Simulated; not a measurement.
# As2CaZn2, a composed functional: a self-consistent calculation at fixed positions

Program: an electronic-structure code (development build), plane waves with its own PAW datasets. The cell matches entry 7221219 of the Crystallography Open Database, at 0.999 times its volume per atom.

## Input

Lengths are in Å, energies in eV and positions fractional. Keys for the starting density, mixing and convergence are left out.

```yaml
crystal:
  lattice:
    - [4.160948, 0.0, 0.0]
    - [-2.080474, 3.603489, 0.0]
    - [0.0, 0.0, 7.008227]
  atoms:
    - { symbol: As, position: [0.3333, 0.6667, 0.2583] }
    - { symbol: As, position: [0.6667, 0.3333, 0.7417] }
    - { symbol: Ca, position: [0.0, 0.0, 0.0] }
    - { symbol: Zn, position: [0.3333, 0.6667, 0.6303] }
    - { symbol: Zn, position: [0.6667, 0.3333, 0.3697] }
kpoints:
  mp_grid: { grid: [3, 3, 2], shift: [0, 0, 0] }
magnetization:
  spin_polarized: false
scf:
  occupations: { method: fermi_dirac, width: 0.0294 }
hamiltonian:
  pseudopotentials: { kind: paw }
  xc:
    exchange: pbe
    correlation: pbe
    exx: [{ coeff: 0.293, omega: 0.791 }, { coeff: 0.048 }]
basis:
  ecutwfc: 420
```

## Result

The hybrid ran on the mesh above. Its free energy and density were then corrected to a 5×5×3 mesh, by adding the change that a PBE run showed between the two meshes.

- Free energy: -18173.4191 eV per cell, -3634.6838 eV per atom (its zero depends on the PAW datasets)
- Valence electrons: 64
- k-points at the start of the run: 8
- Spin: not polarised

Electrons near each atom are the smooth valence density's integral over a sphere (radii in Å: As 1.40, Ca 1.40, Zn 1.40). The spheres may overlap, only waves up to 11 Å⁻¹ are summed, and the values aren't ionic charges.

| Atom | Electrons |
|---|---|
| As 1 | 14.32 |
| As 2 | 14.32 |
| Ca 3 | 8.42 |
| Zn 4 | 11.30 |
| Zn 5 | 11.30 |

Long-wave Fourier components of the smooth valence density, as its integral over the cell times exp(-iG·r), in electrons:

| h k l | d, Å | Re | Im |
|---|---|---|---|
| 0 0 1 | 7.008 | -7.90 | 0.00 |
| 0 1 0 | 3.603 | -14.1 | 0.00 |
| 1 0 0 | 3.603 | -14.1 | 0.00 |
| 1 -1 0 | 3.603 | -14.1 | 0.00 |
| 0 0 2 | 3.504 | -17.1 | 0.00 |
| 0 1 1 | 3.205 | 19.6 | 0.00 |
| 0 1 -1 | 3.205 | 5.16 | 0.00 |
| 1 0 1 | 3.205 | 5.16 | 0.00 |
| 1 0 -1 | 3.205 | 19.6 | 0.00 |
| 1 -1 1 | 3.205 | 19.6 | 0.00 |
| 1 -1 -1 | 3.205 | 5.17 | 0.00 |
| 0 1 2 | 2.512 | 25.6 | 0.00 |
| 0 1 -2 | 2.512 | 2.49 | 0.00 |
| 1 0 2 | 2.512 | 2.49 | 0.00 |

This state isn't known to be the ground state.
